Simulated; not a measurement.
# Se2Ge2Ni2, PBE: a self-consistent calculation at fixed positions

Program: an electronic-structure code (development build), plane waves with its own PAW datasets. The cell is disordered. It was generated, and needn't be a real material.

## Input

Lengths are in Å, energies in eV and positions fractional. Keys for the starting density, mixing and convergence are left out.

```yaml
crystal:
  lattice:
    - [4.443568, -0.323761, -0.181398]
    - [-0.11152, 5.175729, 0.101451]
    - [-0.537229, 0.313376, 4.555232]
  atoms:
    - { symbol: Se, position: [0.276353, 0.10527, 0.22548] }
    - { symbol: Se, position: [0.737772, 0.913217, 0.085315] }
    - { symbol: Ge, position: [0.168865, 0.472763, 0.813795] }
    - { symbol: Ge, position: [0.621052, 0.259686, 0.68405] }
    - { symbol: Ni, position: [0.576363, 0.755218, 0.571311] }
    - { symbol: Ni, position: [0.907269, 0.459215, 0.268021] }
kpoints:
  mp_grid: { grid: [4, 4, 4], shift: [0.5, 0.5, 0.5] }
magnetization:
  spin_polarized: false
scf:
  occupations: { method: fermi_dirac }
  lower_state_search: "off"
hamiltonian:
  pseudopotentials: { kind: paw }
  xc: pbe
basis:
  ecutwfc: 420
```

## Result

- Free energy: -31205.3491 eV per cell, -5200.8915 eV per atom (its zero depends on the PAW datasets)
- Energy extrapolated to zero smearing: -31205.2848 eV per cell
- Valence electrons: 96
- k-points at the start of the run: 32
- Spin: not polarised

Electrons near each atom are the smooth valence density's integral over a sphere (radii in Å: Se 1.40, Ge 1.40, Ni 1.38). The spheres may overlap, only waves up to 11 Å⁻¹ are summed, and the values aren't ionic charges.

| Atom | Electrons |
|---|---|
| Se 1 | 15.17 |
| Se 2 | 15.18 |
| Ge 3 | 12.99 |
| Ge 4 | 13.13 |
| Ni 5 | 17.55 |
| Ni 6 | 17.51 |

Long-wave Fourier components of the smooth valence density, as its integral over the cell times exp(-iG·r), in electrons:

| h k l | d, Å | Re | Im |
|---|---|---|---|
| 0 1 0 | 5.140 | -5.18 | -3.27 |
| 0 0 1 | 4.524 | -2.78 | -7.34 |
| 1 0 0 | 4.386 | -6.65 | 13.8 |
| 0 1 1 | 3.532 | 4.73 | -15.3 |
| 1 -1 0 | 3.479 | -6.71 | 10.4 |
| 1 0 -1 | 3.424 | 12.7 | 12.3 |
| 0 1 -1 | 3.275 | 10.1 | 4.84 |
| 1 1 0 | 3.209 | -30.1 | -6.58 |
| 1 -1 -1 | 3.024 | 18.2 | 3.65 |
| 1 0 1 | 2.931 | 14.4 | -21.0 |
| 1 1 -1 | 2.702 | 14.9 | 0.53 |
| 0 2 0 | 2.570 | 4.86 | 10.2 |
| 1 -1 1 | 2.552 | -12.2 | 1.81 |
| 1 1 1 | 2.540 | -22.7 | 33.1 |

This state isn't known to be the ground state.
